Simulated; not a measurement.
# C2SH6, a composed functional: a self-consistent calculation at fixed positions

Program: an electronic-structure code (development build), plane waves with its own PAW datasets. The system is an isolated atom, molecule or cluster in a periodic box.

## Input

Lengths are in Å, energies in eV and positions fractional. Keys for the starting density, mixing and convergence are left out.

```yaml
crystal:
  lattice:
    - [11.591235, 0.0, 0.0]
    - [0.0, 11.972545, 0.0]
    - [0.0, 0.0, 10.82687]
  atoms:
    - { symbol: C, position: [0.571197339, 0.402076415, 0.46070708] }
    - { symbol: S, position: [0.52333877, 0.539377154, 0.401111913] }
    - { symbol: C, position: [0.430471498, 0.562037437, 0.527966698] }
    - { symbol: H, position: [0.507065086, 0.354762105, 0.466548646] }
    - { symbol: H, position: [0.633567519, 0.362476849, 0.3923022] }
    - { symbol: H, position: [0.616799758, 0.399422754, 0.539612001] }
    - { symbol: H, position: [0.496667486, 0.592004196, 0.6076978] }
    - { symbol: H, position: [0.386450275, 0.496140819, 0.563715477] }
    - { symbol: H, position: [0.366432481, 0.645237895, 0.517193092] }
kpoints:
  mp_grid: { grid: [1, 1, 1], shift: [0, 0, 0] }
magnetization:
  spin_polarized: false
scf:
  occupations: { method: fermi_dirac }
hamiltonian:
  pseudopotentials: { kind: paw }
  xc:
    exchange: hjs_pbesol
    correlation: pbesol
    exx: { coeff: 0.187, omega: 0.227 }
basis:
  ecutwfc: 420
```

## Result

- Free energy: -1478.3506 eV per cell, -164.2612 eV per atom (its zero depends on the PAW datasets)
- Valence electrons: 20
- k-points at the start of the run: 1
- Spin: not polarised

Electrons near each atom are the smooth valence density's integral over a sphere (radii in Å: C 1.06, S 1.32, H 0.66). The spheres may overlap, only waves up to 11 Å⁻¹ are summed, and the values aren't ionic charges.

| Atom | Electrons |
|---|---|
| C 1 | 4.69 |
| S 2 | 5.69 |
| C 3 | 4.37 |
| H 4 | 1.10 |
| H 5 | 0.81 |
| H 6 | 0.99 |
| H 7 | 0.75 |
| H 8 | 0.97 |
| H 9 | 0.70 |

Long-wave Fourier components of the smooth valence density, as its integral over the cell times exp(-iG·r), in electrons:

| h k l | d, Å | Re | Im |
|---|---|---|---|
| 0 1 0 | 11.973 | -16.7 | -0.08 |
| 1 0 0 | 11.591 | -17.3 | 0.93 |
| 0 0 1 | 10.827 | -17.2 | -3.15 |
| 1 1 0 | 8.328 | 17.3 | -0.60 |
| 1 -1 0 | 8.328 | 11.8 | -0.49 |
| 0 1 1 | 8.030 | 13.5 | 2.94 |
| 0 1 -1 | 8.030 | 15.2 | -2.39 |
| 1 0 1 | 7.912 | 16.6 | 2.25 |
| 1 0 -1 | 7.912 | 13.1 | -3.50 |
| 1 1 1 | 6.601 | -15.7 | -2.46 |
| 1 1 -1 | 6.601 | -14.2 | 2.79 |
| 1 -1 1 | 6.601 | -11.9 | -1.82 |
| 1 -1 -1 | 6.601 | -7.85 | 2.82 |
| 0 2 0 | 5.986 | 8.96 | -0.61 |

This state isn't known to be the ground state.
